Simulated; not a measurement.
# LiS2O2, a composed functional: a self-consistent calculation at fixed positions

Program: an electronic-structure code (development build), plane waves with its own PAW datasets. The system is an isolated atom, molecule or cluster in a periodic box.

## Input

Lengths are in Å, energies in eV and positions fractional. Keys for the starting density, mixing and convergence are left out.

```yaml
crystal:
  lattice:
    - [10.708439, 0.0, 0.0]
    - [0.0, 10.738512, 0.0]
    - [0.0, 0.0, 10.210601]
  atoms:
    - { symbol: Li, position: [0.45701582, 0.542372758, 0.485710826] }
    - { symbol: S, position: [0.632842869, 0.619737692, 0.543467565] }
    - { symbol: S, position: [0.48341564, 0.366128918, 0.403684735] }
    - { symbol: O, position: [0.386862997, 0.633871082, 0.385058598] }
    - { symbol: O, position: [0.367157131, 0.533847641, 0.614941402] }
kpoints:
  mp_grid: { grid: [1, 1, 1], shift: [0.0, 0.0, 0.0] }
magnetization:
  spin_polarized: false
scf:
  occupations: { method: fermi_dirac }
  lower_state_search: "off"
hamiltonian:
  pseudopotentials: { kind: paw }
  xc: { exchange: r2scan, correlation: pbe }
basis:
  ecutwfc: 500
```

## Result

- Free energy: -3136.4241 eV per cell, -627.2848 eV per atom (its zero depends on the PAW datasets)
- Energy extrapolated to zero smearing: -3136.0889 eV per cell
- Valence electrons: 27
- k-points at the start of the run: 1
- Spin: not polarised

Electrons near each atom are the smooth valence density's integral over a sphere (radii in Å: Li 1.40, S 1.32, O 0.95). The spheres may overlap, only waves up to 11 Å⁻¹ are summed, and the values aren't ionic charges.

| Atom | Electrons |
|---|---|
| Li 1 | 5.73 |
| S 2 | 4.74 |
| S 3 | 4.75 |
| O 4 | 5.23 |
| O 5 | 5.22 |

Long-wave Fourier components of the smooth valence density, as its integral over the cell times exp(-iG·r), in electrons:

| h k l | d, Å | Re | Im |
|---|---|---|---|
| 0 1 0 | 10.739 | -20.2 | 6.11 |
| 1 0 0 | 10.708 | -20.4 | -5.58 |
| 0 0 1 | 10.211 | -21.4 | -1.88 |
| 1 1 0 | 7.583 | 16.1 | 1.66 |
| 1 -1 0 | 7.583 | 14.2 | 8.31 |
| 0 1 1 | 7.400 | 15.1 | -5.11 |
| 0 1 -1 | 7.400 | 17.0 | -5.02 |
| 1 0 1 | 7.390 | 15.2 | 6.06 |
| 1 0 -1 | 7.390 | 17.2 | 1.02 |
| 1 1 1 | 6.088 | -11.6 | -3.00 |
| 1 1 -1 | 6.088 | -13.2 | 2.01 |
| 1 -1 1 | 6.088 | -12.9 | -5.25 |
| 1 -1 -1 | 6.088 | -10.7 | -7.01 |
| 0 2 0 | 5.369 | 6.35 | -8.96 |

This state isn't known to be the ground state.
